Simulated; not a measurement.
# Zn2SrP2, r2SCANh: a self-consistent calculation at fixed positions

Program: an electronic-structure code (development build), plane waves with its own PAW datasets. The cell is a known structure type with other elements put in, at an estimated volume. It was generated, and needn't be a real material.

## Input

Lengths are in Å, energies in eV and positions fractional. Keys for the starting density, mixing and convergence are left out.

```yaml
crystal:
  lattice:
    - [2.110081, 3.654763, 0.0]
    - [-2.110081, 3.654763, 0.0]
    - [0.0, 0.0, 7.236171]
  atoms:
    - { symbol: Zn, position: [0.3333, 0.3334, 0.6311] }
    - { symbol: Zn, position: [0.6667, 0.6666, 0.3689] }
    - { symbol: Sr, position: [0.0, 0.0, 0.0] }
    - { symbol: P, position: [0.3333, 0.3334, 0.2688] }
    - { symbol: P, position: [0.6667, 0.6666, 0.7312] }
kpoints:
  mp_grid: { grid: [3, 3, 2], shift: [0, 0, 0] }
magnetization:
  spin_polarized: false
scf:
  occupations: { method: fermi_dirac, width: 0.0308 }
hamiltonian:
  pseudopotentials: { kind: paw }
  xc: r2scanh
basis:
  ecutwfc: 500
```

## Result

The hybrid ran on the mesh above. Its free energy and density were then corrected to a 5×5×3 mesh, by adding the change that an r2SCAN run showed between the two meshes.

- Free energy: -11727.3468 eV per cell, -2345.4694 eV per atom (its zero depends on the PAW datasets)
- Valence electrons: 44
- k-points at the start of the run: 8
- Spin: not polarised

Electrons near each atom are the smooth valence density's integral over a sphere (radii in Å: Zn 1.40, Sr 1.40, P 1.39). The spheres may overlap, only waves up to 11 Å⁻¹ are summed, and the values aren't ionic charges.

| Atom | Electrons |
|---|---|
| Zn 1 | 11.18 |
| Zn 2 | 11.18 |
| Sr 3 | 8.01 |
| P 4 | 4.56 |
| P 5 | 4.56 |

Long-wave Fourier components of the smooth valence density, as its integral over the cell times exp(-iG·r), in electrons:

| h k l | d, Å | Re | Im |
|---|---|---|---|
| 0 0 1 | 7.236 | -7.72 | 0.00 |
| 0 1 0 | 3.655 | -6.23 | 0.00 |
| 1 1 0 | 3.655 | -6.22 | 0.00 |
| 1 0 0 | 3.655 | -6.22 | 0.00 |
| 0 0 2 | 3.618 | -0.87 | 0.00 |
| 0 1 1 | 3.262 | 18.7 | 0.00 |
| 0 1 -1 | 3.262 | 3.83 | 0.00 |
| 1 0 1 | 3.262 | 18.7 | 0.00 |
| 1 0 -1 | 3.262 | 3.82 | 0.00 |
| 1 1 1 | 3.262 | 3.82 | 0.00 |
| 1 1 -1 | 3.262 | 18.7 | 0.00 |
| 0 1 2 | 2.571 | -7.35 | 0.00 |
| 0 1 -2 | 2.571 | 18.4 | 0.00 |
| 1 0 2 | 2.571 | -7.35 | 0.00 |

This state isn't known to be the ground state.
